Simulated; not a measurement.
# B2N3Rh3Ni2, PBE +U: a self-consistent calculation at fixed positions

Program: an electronic-structure code (development build), plane waves with its own PAW datasets. The cell is a known structure type with other elements put in, then strained and with its atoms displaced. It was generated, and needn't be a real material.

## Input

Lengths are in Å, energies in eV and positions fractional. Keys for the starting density, mixing and convergence are left out.

```yaml
crystal:
  lattice:
    - [-0.009947, 3.087872, -0.002525]
    - [3.097737, -0.009947, 0.003234]
    - [1.534739, 1.546113, -8.73766]
  atoms:
    - { symbol: B, position: [0.175875, 0.210513, 0.604113] }
    - { symbol: B, position: [0.826813, 0.824157, 0.406302] }
    - { symbol: "N", position: [0.068162, 0.04363, 0.771195] }
    - { symbol: "N", position: [0.891728, 0.850005, 0.221854] }
    - { symbol: Rh, position: [0.375643, 0.33282, 0.262192] }
    - { symbol: Rh, position: [0.650563, 0.654342, 0.75955] }
    - { symbol: "N", position: [0.456687, 0.524114, 0.999951] }
    - { symbol: Rh, position: [0.012492, 0.027703, 0.974296] }
    - { symbol: Ni, position: [0.261395, 0.742968, 0.499348] }
    - { symbol: Ni, position: [0.713496, 0.290632, 0.516283] }
kpoints:
  mp_grid: { grid: [6, 6, 2], shift: [0.5, 0.0, 0.0] }
magnetization:
  spin_polarized: true
scf:
  occupations: { method: fermi_dirac }
hamiltonian:
  pseudopotentials: { kind: paw }
  xc: pbe
  hubbard:
    projectors: all-electron-ortho-atomic
    sites:
      - { species: Ni, l: d, u: 6.49, j: 0.54 }
      - { species: Rh, l: d, u: 4.38, j: 0.76 }
    double_counting: amf
basis:
  ecutwfc: 420
```

## Result

- Free energy: -32343.1789 eV per cell, -3234.3179 eV per atom (its zero depends on the PAW datasets)
- Energy extrapolated to zero smearing: -32343.1338 eV per cell
- Valence electrons: 108
- k-points at the start of the run: 36
- Spin: collinear
- Total spin moment of the cell: about 0.4 μB

Electrons near each atom are the smooth valence density's integral over a sphere (radii in Å: B 1.15, N 1.02, Rh 1.40, Ni 1.38). The spheres may overlap, only waves up to 11 Å⁻¹ are summed, and the values aren't ionic charges. The spin moments are the program's own, from other spheres that don't overlap.

| Atom | Electrons | Spin moment, μB |
|---|---|---|
| B 1 | 4.92 | 0.00 |
| B 2 | 4.48 | 0.00 |
| N 3 | 5.53 | 0.01 |
| N 4 | 4.96 | 0.03 |
| Rh 5 | 16.42 | 0.15 |
| Rh 6 | 17.00 | 0.08 |
| N 7 | 4.84 | 0.00 |
| Rh 8 | 16.89 | 0.01 |
| Ni 9 | 20.26 | 0.02 |
| Ni 10 | 20.23 | 0.02 |

Long-wave Fourier components of the smooth valence density, as its integral over the cell times exp(-iG·r), in electrons:

| h k l | d, Å | Re | Im |
|---|---|---|---|
| 0 0 1 | 8.738 | -17.3 | 4.43 |
| 0 0 2 | 4.369 | 14.7 | 4.38 |
| 0 1 0 | 3.051 | -2.05 | 0.34 |
| 0 1 1 | 3.049 | -0.16 | 1.62 |
| 1 0 1 | 3.042 | -1.23 | 3.15 |
| 1 0 0 | 3.040 | -3.58 | -0.23 |
| 0 0 3 | 2.913 | -15.5 | 8.35 |
| 0 1 -1 | 2.737 | 20.8 | -1.79 |
| 0 1 2 | 2.733 | 5.51 | 1.15 |
| 1 0 2 | 2.730 | 12.5 | -1.89 |
| 1 0 -1 | 2.726 | 22.2 | -3.03 |
| 0 1 -2 | 2.321 | 8.94 | -3.60 |
| 1 0 3 | 2.316 | 14.0 | -1.95 |
| 0 1 3 | 2.316 | 23.2 | -3.30 |

This state isn't known to be the ground state.
